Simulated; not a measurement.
# Si4Nd2, PBE: a self-consistent calculation at fixed positions

Program: an electronic-structure code (development build), plane waves with its own PAW datasets. The cell is strained, with displaced atoms. It was generated, and needn't be a real material.

## Input

Lengths are in Å, energies in eV and positions fractional. Keys for the starting density, mixing and convergence are left out.

```yaml
crystal:
  lattice:
    - [0.028739, 4.096947, -0.003185]
    - [4.081502, 0.028739, -0.056609]
    - [2.148482, 2.068095, -6.98969]
  atoms:
    - { symbol: Si, position: [0.433759, 0.415054, 0.164859] }
    - { symbol: Si, position: [0.15223, 0.642074, 0.683151] }
    - { symbol: Si, position: [0.384909, 0.805665, 0.330482] }
    - { symbol: Si, position: [0.585144, 0.598406, 0.825148] }
    - { symbol: Nd, position: [0.00175, 0.011928, 0.001612] }
    - { symbol: Nd, position: [0.758198, 0.272362, 0.484104] }
kpoints:
  mp_grid: { grid: [5, 5, 3], shift: [0.5, 0.0, 0.5] }
magnetization:
  spin_polarized: false
scf:
  occupations: { method: fermi_dirac }
  lower_state_search: "off"
hamiltonian:
  pseudopotentials: { kind: paw }
  xc: pbe
basis:
  ecutwfc: 420
```

## Result

- Free energy: -17206.0459 eV per cell, -2867.6743 eV per atom (its zero depends on the PAW datasets)
- Energy extrapolated to zero smearing: -17205.5433 eV per cell
- Valence electrons: 44
- k-points at the start of the run: 38
- Spin: not polarised

Electrons near each atom are the smooth valence density's integral over a sphere (radii in Å: Si 1.40, Nd 1.40). The spheres may overlap, only waves up to 11 Å⁻¹ are summed, and the values aren't ionic charges.

| Atom | Electrons |
|---|---|
| Si 1 | 3.65 |
| Si 2 | 3.64 |
| Si 3 | 3.63 |
| Si 4 | 3.68 |
| Nd 5 | 11.63 |
| Nd 6 | 11.62 |

Long-wave Fourier components of the smooth valence density, as its integral over the cell times exp(-iG·r), in electrons:

| h k l | d, Å | Re | Im |
|---|---|---|---|
| 0 0 1 | 6.958 | 0.30 | -1.10 |
| 0 1 1 | 3.944 | 6.07 | 4.85 |
| 1 0 1 | 3.931 | 6.54 | -5.25 |
| 1 0 0 | 3.929 | 5.40 | 5.98 |
| 0 1 0 | 3.887 | 3.64 | -5.80 |
| 0 0 2 | 3.479 | 11.7 | 1.47 |
| 0 1 2 | 3.106 | 7.16 | -7.78 |
| 1 0 2 | 3.072 | 5.84 | 6.21 |
| 1 0 -1 | 3.069 | 5.55 | -7.24 |
| 0 1 -1 | 3.023 | 8.24 | 6.00 |
| 1 1 1 | 2.911 | 0.01 | -0.20 |
| 1 -1 0 | 2.871 | 0.15 | 0.36 |
| 1 1 2 | 2.705 | 12.8 | -0.61 |
| 1 -1 -1 | 2.671 | 12.1 | 0.25 |

This state isn't known to be the ground state.
